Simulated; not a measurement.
# Tl2F2O2MgB2, r2SCAN: a self-consistent calculation at fixed positions

Program: an electronic-structure code (development build), plane waves with its own PAW datasets. The cell is a stack of two films. It was generated, and needn't be a real material.

## Input

Lengths are in Å, energies in eV and positions fractional. Keys for the starting density, mixing and convergence are left out.

```yaml
crystal:
  lattice:
    - [3.535043, -0.00093, -0.001044]
    - [-1.766714, -3.063888, 0.002371]
    - [-0.003403, -0.006961, 11.552017]
  atoms:
    - { symbol: Tl, position: [0.252762, 0.55377, 0.370037] }
    - { symbol: Tl, position: [0.573788, 0.219119, 0.06219] }
    - { symbol: F, position: [0.251467, 0.560775, 0.647371] }
    - { symbol: F, position: [0.917737, 0.898193, 0.477517] }
    - { symbol: O, position: [0.240275, 0.548896, 0.105911] }
    - { symbol: O, position: [0.57766, 0.225152, 0.318461] }
    - { symbol: Mg, position: [0.687011, 0.208712, 0.788964] }
    - { symbol: B, position: [0.337279, 0.525612, 0.911593] }
    - { symbol: B, position: [0.001543, 0.872372, 0.916219] }
kpoints:
  mp_grid: { grid: [6, 6, 2], shift: [0.0, 0.0, 0.0] }
magnetization:
  spin_polarized: false
scf:
  occupations: { method: fermi_dirac, width: 0.0198 }
  lower_state_search: "off"
hamiltonian:
  pseudopotentials: { kind: paw }
  xc: r2scan
basis:
  ecutwfc: 500
```

## Result

- Free energy: -27907.2231 eV per cell, -3100.8026 eV per atom (its zero depends on the PAW datasets)
- Energy extrapolated to zero smearing: -27907.2221 eV per cell
- Valence electrons: 68
- k-points at the start of the run: 40
- Spin: not polarised

Electrons near each atom are the smooth valence density's integral over a sphere (radii in Å: Tl 1.40, F 0.96, O 0.95, Mg 1.40, B 1.15). The spheres may overlap, only waves up to 11 Å⁻¹ are summed, and the values aren't ionic charges.

| Atom | Electrons |
|---|---|
| Tl 1 | 11.28 |
| Tl 2 | 11.58 |
| F 3 | 6.62 |
| F 4 | 6.67 |
| O 5 | 5.73 |
| O 6 | 5.68 |
| Mg 7 | 8.84 |
| B 8 | 2.66 |
| B 9 | 2.74 |

Long-wave Fourier components of the smooth valence density, as its integral over the cell times exp(-iG·r), in electrons:

| h k l | d, Å | Re | Im |
|---|---|---|---|
| 0 0 1 | 11.552 | 1.22 | -5.82 |
| 0 0 2 | 5.776 | 3.67 | 5.64 |
| 0 0 3 | 3.851 | 7.45 | -18.6 |
| 0 1 0 | 3.064 | -8.18 | -7.95 |
| 1 0 0 | 3.063 | -7.41 | -3.80 |
| 1 -1 0 | 3.062 | -13.0 | 5.45 |
| 0 1 1 | 2.963 | 1.50 | -6.91 |
| 0 1 -1 | 2.961 | 0.15 | -12.9 |
| 1 0 1 | 2.961 | -14.0 | 7.17 |
| 1 0 -1 | 2.961 | -2.91 | 1.43 |
| 1 -1 -1 | 2.960 | -5.74 | -5.35 |
| 1 -1 1 | 2.958 | -8.64 | -8.83 |
| 0 0 4 | 2.888 | -8.76 | -11.8 |
| 0 1 2 | 2.708 | 4.99 | 11.3 |

This state isn't known to be the ground state.
